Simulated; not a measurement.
# F2, r2SCAN: a self-consistent calculation at fixed positions

Program: an electronic-structure code (development build), plane waves with its own PAW datasets. The system is an isolated atom, molecule or cluster in a periodic box.

## Input

Lengths are in Å, energies in eV and positions fractional. Keys for the starting density, mixing and convergence are left out.

```yaml
crystal:
  lattice:
    - [8.277355, 0.0, 0.0]
    - [0.0, 8.277355, 0.0]
    - [0.0, 0.0, 8.277355]
  atoms:
    - { symbol: F, position: [0.5, 0.5, 0.432544963], spin: 1.0 }
    - { symbol: F, position: [0.5, 0.5, 0.567455037], spin: 1.0 }
kpoints:
  mp_grid: { grid: [1, 1, 1], shift: [0.0, 0.0, 0.0] }
magnetization:
  spin_polarized: true
scf:
  occupations: { method: fermi_dirac }
hamiltonian:
  pseudopotentials: { kind: paw }
  xc: r2scan
basis:
  ecutwfc: 500
```

## Result

- Free energy: -1610.9257 eV per cell, -805.4628 eV per atom (its zero depends on the PAW datasets)
- Energy extrapolated to zero smearing: -1610.9257 eV per cell
- Valence electrons: 14
- k-points at the start of the run: 1
- Spin: collinear, with every site's spin moment under 0.01 μB

Electrons near each atom are the smooth valence density's integral over a sphere (radii in Å: F 0.96). The spheres may overlap, only waves up to 11 Å⁻¹ are summed, and the values aren't ionic charges.

| Atom | Electrons |
|---|---|
| F 1 | 7.58 |
| F 2 | 7.58 |

Long-wave Fourier components of the smooth valence density, as its integral over the cell times exp(-iG·r), in electrons:

| h k l | d, Å | Re | Im |
|---|---|---|---|
| 0 0 1 | 8.277 | -12.3 | 0.00 |
| 0 1 0 | 8.277 | -13.5 | 0.00 |
| 1 0 0 | 8.277 | -13.5 | 0.00 |
| 0 1 1 | 5.853 | 11.8 | 0.00 |
| 0 1 -1 | 5.853 | 11.8 | 0.00 |
| 1 0 1 | 5.853 | 11.8 | 0.00 |
| 1 0 -1 | 5.853 | 11.8 | 0.00 |
| 1 1 0 | 5.853 | 12.9 | 0.00 |
| 1 -1 0 | 5.853 | 12.9 | 0.00 |
| 1 1 1 | 4.779 | -11.4 | 0.00 |
| 1 1 -1 | 4.779 | -11.4 | 0.00 |
| 1 -1 1 | 4.779 | -11.4 | 0.00 |
| 1 -1 -1 | 4.779 | -11.4 | 0.00 |
| 0 0 2 | 4.139 | 7.85 | 0.00 |

This state isn't known to be the ground state.
